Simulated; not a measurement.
# Bi2O4HoBr, PBE: a self-consistent calculation at fixed positions

Program: an electronic-structure code (development build), plane waves with its own PAW datasets. The cell is strained, with displaced atoms. It was generated, and needn't be a real material.

## Input

Lengths are in Å, energies in eV and positions fractional. Keys for the starting density, mixing and convergence are left out.

```yaml
crystal:
  lattice:
    - [3.808199, 0.011166, -0.090468]
    - [0.011166, 3.809295, -0.015375]
    - [-0.213964, -0.036364, 9.041263]
  atoms:
    - { symbol: Bi, position: [0.501208, 0.503381, 0.730746] }
    - { symbol: Bi, position: [0.522686, 0.510406, 0.260623] }
    - { symbol: O, position: [0.512625, 0.988203, 0.847681] }
    - { symbol: O, position: [0.993826, 0.517981, 0.846459] }
    - { symbol: O, position: [0.503899, 0.016611, 0.159597] }
    - { symbol: O, position: [0.004339, 0.510281, 0.160067] }
    - { symbol: Ho, position: [0.009181, 0.989955, 0.998477] }
    - { symbol: Br, position: [0.007896, 0.007979, 0.495462] }
kpoints:
  mp_grid: { grid: [5, 5, 2], shift: [0.0, 0.0, 0.0] }
magnetization:
  spin_polarized: false
scf:
  occupations: { method: fermi_dirac }
  lower_state_search: "off"
hamiltonian:
  pseudopotentials: { kind: paw }
  xc: pbe
basis:
  ecutwfc: 420
```

## Result

- Free energy: -41166.6394 eV per cell, -5145.8299 eV per atom (its zero depends on the PAW datasets)
- Energy extrapolated to zero smearing: -41166.3042 eV per cell
- Valence electrons: 82
- k-points at the start of the run: 26
- Spin: not polarised

Electrons near each atom are the smooth valence density's integral over a sphere (radii in Å: Bi 1.40, O 0.95, Ho 1.40, Br 1.40). The spheres may overlap, only waves up to 11 Å⁻¹ are summed, and the values aren't ionic charges.

| Atom | Electrons |
|---|---|
| Bi 1 | 12.87 |
| Bi 2 | 13.02 |
| O 3 | 5.74 |
| O 4 | 5.75 |
| O 5 | 5.77 |
| O 6 | 5.77 |
| Ho 7 | 19.04 |
| Br 8 | 6.09 |

Long-wave Fourier components of the smooth valence density, as its integral over the cell times exp(-iG·r), in electrons:

| h k l | d, Å | Re | Im |
|---|---|---|---|
| 0 0 1 | 9.033 | 23.7 | -0.36 |
| 0 0 2 | 4.517 | -7.85 | -0.18 |
| 0 1 0 | 3.809 | 0.41 | 2.35 |
| 1 0 0 | 3.805 | 0.50 | 0.91 |
| 1 0 -1 | 3.567 | 12.3 | -0.47 |
| 0 1 -1 | 3.520 | 13.6 | 1.39 |
| 0 1 1 | 3.500 | 12.6 | 1.57 |
| 1 0 1 | 3.449 | 13.7 | -0.40 |
| 0 0 3 | 3.011 | -2.62 | 1.68 |
| 1 0 -2 | 2.980 | 32.1 | -3.46 |
| 0 1 -2 | 2.923 | 32.1 | -1.41 |
| 0 1 2 | 2.901 | 29.8 | 1.07 |
| 1 0 2 | 2.844 | 29.4 | -0.96 |
| 1 1 0 | 2.700 | 11.8 | -0.52 |

This state isn't known to be the ground state.
